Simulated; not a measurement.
# Cl6Cs2Se, PBE: a self-consistent calculation at fixed positions

Program: an electronic-structure code (development build), plane waves with its own PAW datasets. The cell is a crystal's, with a point defect. It was generated, and needn't be a real material.

## Input

Lengths are in Å, energies in eV and positions fractional. Keys for the starting density, mixing and convergence are left out.

```yaml
crystal:
  lattice:
    - [0.053863, 5.025941, 5.103532]
    - [5.044802, 0.025225, 5.13217]
    - [4.898507, 4.908285, 0.171519]
  atoms:
    - { symbol: Cl, position: [0.009205, 0.004339, 0.993453] }
    - { symbol: Cs, position: [0.248876, 0.258757, 0.249045] }
    - { symbol: Cs, position: [0.756894, 0.763261, 0.746506] }
    - { symbol: Se, position: [0.738156, 0.234474, 0.255112] }
    - { symbol: Cl, position: [0.230395, 0.752119, 0.237219] }
    - { symbol: Cl, position: [0.238516, 0.767385, 0.765774] }
    - { symbol: Cl, position: [0.767091, 0.24137, 0.758353] }
    - { symbol: Cl, position: [0.225723, 0.248014, 0.762146] }
    - { symbol: Cl, position: [0.761751, 0.774042, 0.228284] }
kpoints:
  mp_grid: { grid: [3, 3, 3], shift: [0.0, 0.5, 0.5] }
magnetization:
  spin_polarized: false
scf:
  occupations: { method: fermi_dirac }
  lower_state_search: "off"
hamiltonian:
  pseudopotentials: { kind: paw }
  xc: pbe
basis:
  ecutwfc: 420
```

## Result

- Free energy: -23291.3006 eV per cell, -2587.9223 eV per atom (its zero depends on the PAW datasets)
- Energy extrapolated to zero smearing: -23291.2175 eV per cell
- Valence electrons: 76
- k-points at the start of the run: 14
- Spin: not polarised

Electrons near each atom are the smooth valence density's integral over a sphere (radii in Å: Cl 1.28, Cs 1.40, Se 1.40). The spheres may overlap, only waves up to 11 Å⁻¹ are summed, and the values aren't ionic charges.

| Atom | Electrons |
|---|---|
| Cl 1 | 6.19 |
| Cs 2 | 6.72 |
| Cs 3 | 6.71 |
| Se 4 | 14.78 |
| Cl 5 | 6.14 |
| Cl 6 | 6.20 |
| Cl 7 | 6.12 |
| Cl 8 | 6.14 |
| Cl 9 | 6.12 |

Long-wave Fourier components of the smooth valence density, as the integral over the cell of the density times exp(-iG·r), in electrons:

| h k l | d, Å | Re | Im |
|---|---|---|---|
| 1 1 1 | 5.840 | 10.7 | -8.34 |
| 0 1 0 | 5.803 | 9.12 | -8.52 |
| 1 0 0 | 5.759 | 7.89 | 8.11 |
| 0 0 1 | 5.579 | 7.46 | -8.07 |
| 1 1 0 | 5.027 | 12.6 | 3.33 |
| 1 0 1 | 4.952 | 12.8 | 0.91 |
| 0 1 1 | 4.941 | -3.80 | 0.87 |
| 1 2 1 | 3.598 | -3.89 | -2.13 |
| 2 1 1 | 3.581 | 11.3 | 0.36 |
| 1 -1 0 | 3.533 | -4.32 | 0.85 |
| 0 1 -1 | 3.478 | 10.9 | 1.33 |
| 1 1 2 | 3.464 | -4.14 | -1.01 |
| 1 0 -1 | 3.455 | -4.29 | -2.68 |
| 2 2 1 | 3.077 | 7.34 | -7.17 |

This state isn't known to be the ground state.
